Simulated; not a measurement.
# Zn13Co, r2SCAN: a self-consistent calculation at fixed positions

Program: an electronic-structure code (development build), plane waves with its own PAW datasets. The cell matches entry 2310277 of the Crystallography Open Database, at 1.013 times its volume per atom.

## Input

Lengths are in Å, energies in eV and positions fractional. Keys for the starting density, mixing and convergence are left out.

```yaml
crystal:
  lattice:
    - [3.679819, 3.783693, 4.015475]
    - [3.679819, -3.783693, 4.015475]
    - [3.001777, 0.0, -4.015475]
  atoms:
    - { symbol: Zn, position: [0.3755, 0.7805, 0.322] }
    - { symbol: Zn, position: [0.2195, 0.6245, 0.678] }
    - { symbol: Zn, position: [0.6245, 0.2195, 0.678] }
    - { symbol: Zn, position: [0.7805, 0.3755, 0.322] }
    - { symbol: Co, position: [0.0, 0.0, 0.5] }
    - { symbol: Zn, position: [0.353, 0.0, 0.8] }
    - { symbol: Zn, position: [0.0, 0.647, 0.2] }
    - { symbol: Zn, position: [0.647, 0.0, 0.2] }
    - { symbol: Zn, position: [0.0, 0.353, 0.8] }
    - { symbol: Zn, position: [0.219, 0.219, 0.361] }
    - { symbol: Zn, position: [0.781, 0.781, 0.639] }
    - { symbol: Zn, position: [0.611, 0.611, 0.93] }
    - { symbol: Zn, position: [0.389, 0.389, 0.07] }
    - { symbol: Zn, position: [0.0, 0.0, 0.0] }
kpoints:
  mp_grid: { grid: [3, 3, 4], shift: [0.0, 0.0, 0.5] }
magnetization:
  spin_polarized: false
scf:
  occupations: { method: fermi_dirac }
  lower_state_search: "off"
hamiltonian:
  pseudopotentials: { kind: paw }
  xc: r2scan
basis:
  ecutwfc: 500
```

## Result

- Free energy: -48365.8789 eV per cell, -3454.7056 eV per atom (its zero depends on the PAW datasets)
- Energy extrapolated to zero smearing: -48365.8345 eV per cell
- Valence electrons: 173
- k-points at the start of the run: 12
- Spin: not polarised

Electrons near each atom are the smooth valence density's integral over a sphere (radii in Å: Zn 1.40, Co 1.39). The spheres may overlap, only waves up to 11 Å⁻¹ are summed, and the values aren't ionic charges.

| Atom | Electrons |
|---|---|
| Zn 1 | 11.33 |
| Zn 2 | 11.33 |
| Zn 3 | 11.33 |
| Zn 4 | 11.33 |
| Co 5 | 16.89 |
| Zn 6 | 11.41 |
| Zn 7 | 11.41 |
| Zn 8 | 11.41 |
| Zn 9 | 11.41 |
| Zn 10 | 11.34 |
| Zn 11 | 11.34 |
| Zn 12 | 11.46 |
| Zn 13 | 11.46 |
| Zn 14 | 11.47 |

Long-wave Fourier components of the smooth valence density, as its integral over the cell times exp(-iG·r), in electrons:

| h k l | d, Å | Re | Im |
|---|---|---|---|
| 0 1 0 | 6.179 | 11.5 | 0.00 |
| 1 0 0 | 6.179 | 11.5 | 0.00 |
| 1 1 0 | 5.352 | 8.19 | 0.00 |
| 0 0 1 | 4.926 | -4.68 | 0.00 |
| 0 1 -1 | 4.071 | -13.4 | 0.00 |
| 1 0 -1 | 4.071 | -13.4 | 0.00 |
| 1 1 -1 | 4.016 | -9.66 | 0.00 |
| 1 -1 0 | 3.784 | 7.26 | 0.00 |
| 0 1 1 | 3.665 | -13.6 | 0.00 |
| 1 0 1 | 3.665 | -13.6 | 0.00 |
| 1 1 1 | 3.329 | -3.62 | 0.00 |
| 1 2 0 | 3.227 | 4.60 | 0.00 |
| 2 1 0 | 3.227 | 4.60 | 0.00 |
| 0 2 0 | 3.090 | 5.30 | 0.00 |

This state isn't known to be the ground state.
